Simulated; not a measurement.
# Sn3Li3Pd6, a composed functional: a self-consistent calculation at fixed positions

Program: an electronic-structure code (development build), plane waves with its own PAW datasets. The cell is a slab in vacuum. It was generated, and needn't be a real material.

## Input

Lengths are in Å, energies in eV and positions fractional. Keys for the starting density, mixing and convergence are left out.

```yaml
crystal:
  lattice:
    - [4.523032, 0.0, 0.0]
    - [-2.232496, -3.907627, 0.0]
    - [0.0, 0.0, 26.96012715]
  atoms:
    - { symbol: Sn, position: [0.02271, 0.930829, 0.31528041] }
    - { symbol: Sn, position: [0.422417, 0.645184, 0.4474541] }
    - { symbol: Sn, position: [0.779922, 0.342342, 0.57764113] }
    - { symbol: Li, position: [0.683878, 0.308201, 0.37664597] }
    - { symbol: Li, position: [0.054293, 0.948075, 0.51616724] }
    - { symbol: Li, position: [0.37773, 0.617516, 0.64587314] }
    - { symbol: Pd, position: [0.411476, 0.681392, 0.33970412] }
    - { symbol: Pd, position: [0.693775, 0.274454, 0.48092607] }
    - { symbol: Pd, position: [0.086576, 0.991925, 0.61106133] }
    - { symbol: Pd, position: [0.103686, 0.95855, 0.40822848] }
    - { symbol: Pd, position: [0.359762, 0.630292, 0.55661878] }
    - { symbol: Pd, position: [0.717669, 0.254666, 0.68471959] }
kpoints:
  mp_grid: { grid: [5, 5, 1], shift: [0.0, 0.0, 0.0] }
magnetization:
  spin_polarized: false
scf:
  occupations: { method: fermi_dirac }
  lower_state_search: "off"
hamiltonian:
  pseudopotentials: { kind: paw }
  xc: { exchange: rpbe, correlation: lyp }
efield:
  axis: 3
  dipole_correction: true
  amplitude: -0.284
basis:
  ecutwfc: 420
```

## Result

- Free energy: -60572.9268 eV per cell, -5047.7439 eV per atom (its zero depends on the PAW datasets)
- Energy extrapolated to zero smearing: -60572.8301 eV per cell
- Valence electrons: 159
- k-points at the start of the run: 13
- Spin: not polarised

Electrons near each atom are the smooth valence density's integral over a sphere (radii in Å: Sn 1.40, Li 1.40, Pd 1.40). The spheres may overlap, only waves up to 11 Å⁻¹ are summed, and the values aren't ionic charges.

| Atom | Electrons |
|---|---|
| Sn 1 | 12.35 |
| Sn 2 | 12.35 |
| Sn 3 | 12.55 |
| Li 4 | 2.92 |
| Li 5 | 2.92 |
| Li 6 | 2.86 |
| Pd 7 | 17.36 |
| Pd 8 | 17.38 |
| Pd 9 | 17.29 |
| Pd 10 | 17.39 |
| Pd 11 | 17.49 |
| Pd 12 | 17.04 |

Long-wave Fourier components of the smooth valence density, as its integral over the cell times exp(-iG·r), in electrons:

| h k l | d, Å | Re | Im |
|---|---|---|---|
| 0 0 1 | 26.960 | -118 | -2.97 |
| 0 0 2 | 13.480 | 32.2 | 0.94 |
| 0 0 3 | 8.987 | 25.6 | 5.37 |
| 0 0 4 | 6.740 | -25.9 | -9.80 |
| 0 0 5 | 5.392 | 0.84 | 6.38 |
| 0 0 6 | 4.493 | 4.57 | 4.83 |
| 1 0 0 | 3.927 | -2.82 | -3.61 |
| 0 1 0 | 3.908 | 6.64 | 3.28 |
| 1 -1 0 | 3.902 | -8.04 | -1.30 |
| 1 0 1 | 3.886 | -13.6 | 5.67 |
| 1 0 -1 | 3.886 | 22.3 | 3.79 |
| 0 1 1 | 3.867 | 25.9 | -8.60 |
| 0 1 -1 | 3.867 | -28.3 | 3.68 |
| 1 -1 1 | 3.862 | 11.9 | -17.9 |

This state isn't known to be the ground state.
